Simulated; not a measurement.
# ORb, PBE: a self-consistent calculation at fixed positions

Program: an electronic-structure code (development build), plane waves with its own PAW datasets. The cell is a known structure type with other elements put in, at an estimated volume. It was generated, and needn't be a real material.

## Input

Lengths are in Å, energies in eV and positions fractional. Keys for the starting density, mixing and convergence are left out.

```yaml
crystal:
  lattice:
    - [3.644813, 0.0, 0.0]
    - [0.0, 3.644813, 0.0]
    - [0.0, 0.0, 3.644813]
  atoms:
    - { symbol: O, position: [0.0, 0.0, 0.0] }
    - { symbol: Rb, position: [0.5, 0.5, 0.5] }
kpoints:
  mp_grid: { grid: [5, 5, 5], shift: [0.5, 0.5, 0.5] }
magnetization:
  spin_polarized: false
scf:
  occupations: { method: fermi_dirac }
  lower_state_search: "off"
hamiltonian:
  pseudopotentials: { kind: paw }
  xc: pbe
basis:
  ecutwfc: 420
```

## Result

- Free energy: -3833.1203 eV per cell, -1916.5602 eV per atom (its zero depends on the PAW datasets)
- Energy extrapolated to zero smearing: -3833.0303 eV per cell
- Valence electrons: 15
- k-points at the start of the run: 10
- Spin: not polarised

Electrons near each atom are the smooth valence density's integral over a sphere (radii in Å: O 0.95, Rb 1.40). The spheres may overlap, only waves up to 11 Å⁻¹ are summed, and the values aren't ionic charges.

| Atom | Electrons |
|---|---|
| O 1 | 5.31 |
| Rb 2 | 7.46 |

Long-wave Fourier components of the smooth valence density, as its integral over the cell times exp(-iG·r), in electrons:

| h k l | d, Å | Re | Im |
|---|---|---|---|
| 0 0 1 | 3.645 | -0.16 | 0.00 |
| 0 1 0 | 3.645 | -0.16 | 0.00 |
| 1 0 0 | 3.645 | -0.16 | 0.00 |
| 0 1 1 | 2.577 | 7.23 | 0.00 |
| 0 1 -1 | 2.577 | 7.23 | 0.00 |
| 1 0 1 | 2.577 | 7.23 | 0.00 |
| 1 0 -1 | 2.577 | 7.23 | 0.00 |
| 1 1 0 | 2.577 | 7.23 | 0.00 |
| 1 -1 0 | 2.577 | 7.23 | 0.00 |
| 1 1 1 | 2.104 | 0.93 | 0.00 |
| 1 1 -1 | 2.104 | 0.93 | 0.00 |
| 1 -1 1 | 2.104 | 0.93 | 0.00 |
| 1 -1 -1 | 2.104 | 0.93 | 0.00 |
| 0 0 2 | 1.822 | 3.83 | 0.00 |

This state isn't known to be the ground state.
